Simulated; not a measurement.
# Bi2Ag2Eu2, PBE +U: a self-consistent calculation at fixed positions

Program: an electronic-structure code (development build), plane waves with its own PAW datasets. The cell is strained, with displaced atoms. It was generated, and needn't be a real material.

## Input

Lengths are in Å, energies in eV and positions fractional. Keys for the starting density, mixing and convergence are left out.

```yaml
crystal:
  lattice:
    - [4.871941, 0.005509, 0.066441]
    - [-2.431199, 4.421826, -0.081076]
    - [0.11088, -0.092218, 8.419082]
  atoms:
    - { symbol: Bi, position: [0.351896, 0.671407, 0.241683] }
    - { symbol: Bi, position: [0.677425, 0.352551, 0.754293] }
    - { symbol: Ag, position: [0.339524, 0.693091, 0.757258] }
    - { symbol: Ag, position: [0.683108, 0.363107, 0.2513] }
    - { symbol: Eu, position: [0.985681, 0.988553, 0.024882] }
    - { symbol: Eu, position: [0.993395, 0.989063, 0.500296] }
kpoints:
  mp_grid: { grid: [4, 4, 2], shift: [0.5, 0.5, 0.0] }
magnetization:
  spin_polarized: true
scf:
  occupations: { method: fermi_dirac }
hamiltonian:
  pseudopotentials: { kind: paw }
  xc: pbe
  hubbard:
    projectors: all-electron-ortho-atomic
    sites: [{ species: Eu, l: f, u_eff: 2.25 }]
basis:
  ecutwfc: 420
```

## Result

- Free energy: -57510.2968 eV per cell, -9585.0495 eV per atom (its zero depends on the PAW datasets)
- Energy extrapolated to zero smearing: -57510.2820 eV per cell
- Valence electrons: 102
- k-points at the start of the run: 16
- Spin: collinear
- Total spin moment of the cell: about 14.0 μB

Electrons near each atom are the smooth valence density's integral over a sphere (radii in Å: Bi 1.40, Ag 1.40, Eu 1.40). The spheres may overlap, only waves up to 11 Å⁻¹ are summed, and the values aren't ionic charges. The spin moments are the program's own, from other spheres that don't overlap.

| Atom | Electrons | Spin moment, μB |
|---|---|---|
| Bi 1 | 12.98 | -0.03 |
| Bi 2 | 12.92 | -0.04 |
| Ag 3 | 18.03 | -0.01 |
| Ag 4 | 18.06 | -0.01 |
| Eu 5 | 14.79 | 6.90 |
| Eu 6 | 14.77 | 6.94 |

Long-wave Fourier components of the smooth valence density, as its integral over the cell times exp(-iG·r), in electrons:

| h k l | d, Å | Re | Im |
|---|---|---|---|
| 0 0 1 | 8.415 | 1.57 | -2.36 |
| 0 1 0 | 4.424 | -2.23 | 5.48 |
| 1 0 0 | 4.272 | -0.89 | 3.70 |
| 1 -1 0 | 4.262 | -0.48 | -1.62 |
| 0 0 2 | 4.208 | -27.5 | -2.75 |
| 0 1 -1 | 3.951 | 7.22 | -0.36 |
| 0 1 1 | 3.881 | -8.67 | 2.37 |
| 1 -1 1 | 3.855 | -7.80 | -3.35 |
| 1 0 1 | 3.829 | 8.11 | -2.37 |
| 1 0 -1 | 3.789 | -9.95 | 1.76 |
| 1 -1 -1 | 3.751 | 6.23 | 6.06 |
| 0 1 -2 | 3.083 | 40.6 | 1.99 |
| 1 -1 2 | 3.046 | 39.9 | -2.48 |
| 1 0 2 | 3.017 | 39.2 | -3.86 |

This state isn't known to be the ground state.
